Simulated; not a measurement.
# B2I2O2, PBE with spin-orbit coupling: a self-consistent calculation at fixed positions

Program: an electronic-structure code (development build), plane waves with its own PAW datasets. The cell is a known structure type with other elements put in, at an estimated volume, with no exact symmetry. It was generated, and needn't be a real material.

## Input

Lengths are in Å, energies in eV and positions fractional. Keys for the starting density, mixing and convergence are left out.

```yaml
crystal:
  lattice:
    - [3.4121898, -0.00039791, -0.00053419]
    - [-0.00039791, 3.4012971, -0.00427849]
    - [-0.00127131, -0.0101884, 8.1188551]
  atoms:
    - { symbol: B, position: [0.744598, 0.725994, 0.38286] }
    - { symbol: B, position: [0.279699, 0.253559, 0.618547] }
    - { symbol: I, position: [0.246204, 0.264528, 0.17277] }
    - { symbol: I, position: [0.779099, 0.741082, 0.830406] }
    - { symbol: O, position: [0.736401, 0.250677, 0.514874] }
    - { symbol: O, position: [0.227794, 0.775092, 0.487708] }
kpoints:
  mp_grid: { grid: [5, 5, 3], shift: [0.0, 0.5, 0.5] }
magnetization:
  noncollinear: true
  spin_orbit: true
scf:
  occupations: { method: cold, width: 0.0169 }
hamiltonian:
  pseudopotentials: { kind: paw_fr }
  xc: pbe
basis:
  ecutwfc: 420
```

## Result

- Free energy: -16470.0527 eV per cell, -2745.0088 eV per atom (its zero depends on the PAW datasets)
- Energy extrapolated to zero smearing: -16470.0527 eV per cell
- Valence electrons: 52
- k-points at the start of the run: 38
- Spin: spinor wavefunctions, with every site's spin moment under 0.01 μB

Electrons near each atom are the smooth valence density's integral over a sphere (radii in Å: B 1.15, I 1.40, O 0.95). The spheres may overlap, only waves up to 11 Å⁻¹ are summed, and the values aren't ionic charges.

| Atom | Electrons |
|---|---|
| B 1 | 2.18 |
| B 2 | 2.22 |
| I 3 | 14.97 |
| I 4 | 14.97 |
| O 5 | 5.55 |
| O 6 | 5.53 |

Long-wave Fourier components of the smooth valence density, as its integral over the cell times exp(-iG·r), in electrons:

| h k l | d, Å | Re | Im |
|---|---|---|---|
| 0 0 1 | 8.119 | -0.47 | -0.04 |
| 0 0 2 | 4.059 | -3.41 | 0.11 |
| 1 0 0 | 3.412 | 2.24 | -0.13 |
| 0 1 0 | 3.401 | -1.17 | -0.05 |
| 1 0 -1 | 3.146 | 18.4 | -1.19 |
| 1 0 1 | 3.145 | -16.4 | 1.30 |
| 0 1 -1 | 3.140 | 14.6 | -0.12 |
| 0 1 1 | 3.134 | -17.2 | 0.63 |
| 0 0 3 | 2.706 | -24.9 | 0.72 |
| 1 0 -2 | 2.612 | 14.2 | -1.05 |
| 1 0 2 | 2.612 | -15.7 | 1.84 |
| 0 1 -2 | 2.610 | 19.0 | 0.01 |
| 0 1 2 | 2.604 | -16.3 | 0.51 |
| 1 -1 0 | 2.409 | 10.1 | -2.61 |

This state isn't known to be the ground state.
